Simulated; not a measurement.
# BaAg2Cu2, a composed functional: a self-consistent calculation at fixed positions

Program: an electronic-structure code (development build), plane waves with its own PAW datasets. The cell is a known structure type with other elements put in, then strained and with its atoms displaced. It was generated, and needn't be a real material.

## Input

Lengths are in Å, energies in eV and positions fractional. Keys for the starting density, mixing and convergence are left out.

```yaml
crystal:
  lattice:
    - [-0.032157, 4.456716, 0.046519]
    - [4.681426, -0.032157, -0.075431]
    - [2.41363, 2.157395, -5.337762]
  atoms:
    - { symbol: Ba, position: [0.001869, 0.006055, 0.994171] }
    - { symbol: Ag, position: [0.796173, 0.284548, 0.455302] }
    - { symbol: Ag, position: [0.222929, 0.727695, 0.502623] }
    - { symbol: Cu, position: [0.369383, 0.392868, 0.223268] }
    - { symbol: Cu, position: [0.649398, 0.60617, 0.77718] }
kpoints:
  mp_grid: { grid: [4, 4, 4], shift: [0.0, 0.5, 0.0] }
magnetization:
  spin_polarized: false
scf:
  occupations: { method: fermi_dirac, width: 0.0743 }
  lower_state_search: "off"
hamiltonian:
  pseudopotentials: { kind: paw }
  xc: { exchange: r2scan, correlation: pbe }
basis:
  ecutwfc: 500
```

## Result

- Free energy: -34431.7350 eV per cell, -6886.3470 eV per atom (its zero depends on the PAW datasets)
- Energy extrapolated to zero smearing: -34431.7220 eV per cell
- Valence electrons: 86
- k-points at the start of the run: 32
- Spin: not polarised

Electrons near each atom are the smooth valence density's integral over a sphere (radii in Å: Ba 1.40, Ag 1.40, Cu 1.40). The spheres may overlap, only waves up to 11 Å⁻¹ are summed, and the values aren't ionic charges.

| Atom | Electrons |
|---|---|
| Ba 1 | 7.34 |
| Ag 2 | 18.10 |
| Ag 3 | 18.09 |
| Cu 4 | 18.54 |
| Cu 5 | 18.45 |

Long-wave Fourier components of the smooth valence density, as its integral over the cell times exp(-iG·r), in electrons:

| h k l | d, Å | Re | Im |
|---|---|---|---|
| 0 0 1 | 5.320 | -19.8 | -4.08 |
| 0 1 1 | 4.336 | -18.2 | 0.04 |
| 0 1 0 | 4.233 | -25.9 | -0.08 |
| 1 0 0 | 4.140 | -8.55 | 0.76 |
| 1 0 1 | 4.080 | -25.4 | 1.67 |
| 1 -1 0 | 3.249 | 6.74 | -1.16 |
| 1 1 1 | 3.205 | 7.94 | -2.62 |
| 0 1 2 | 2.872 | 21.1 | 0.76 |
| 1 -1 -1 | 2.820 | 25.3 | -3.60 |
| 1 0 -1 | 2.803 | 12.6 | 0.50 |
| 0 1 -1 | 2.783 | 23.9 | -1.46 |
| 1 1 2 | 2.755 | 34.8 | 3.45 |
| 1 0 2 | 2.748 | 10.8 | -0.74 |
| 1 1 0 | 2.736 | 24.9 | -2.31 |

This state isn't known to be the ground state.
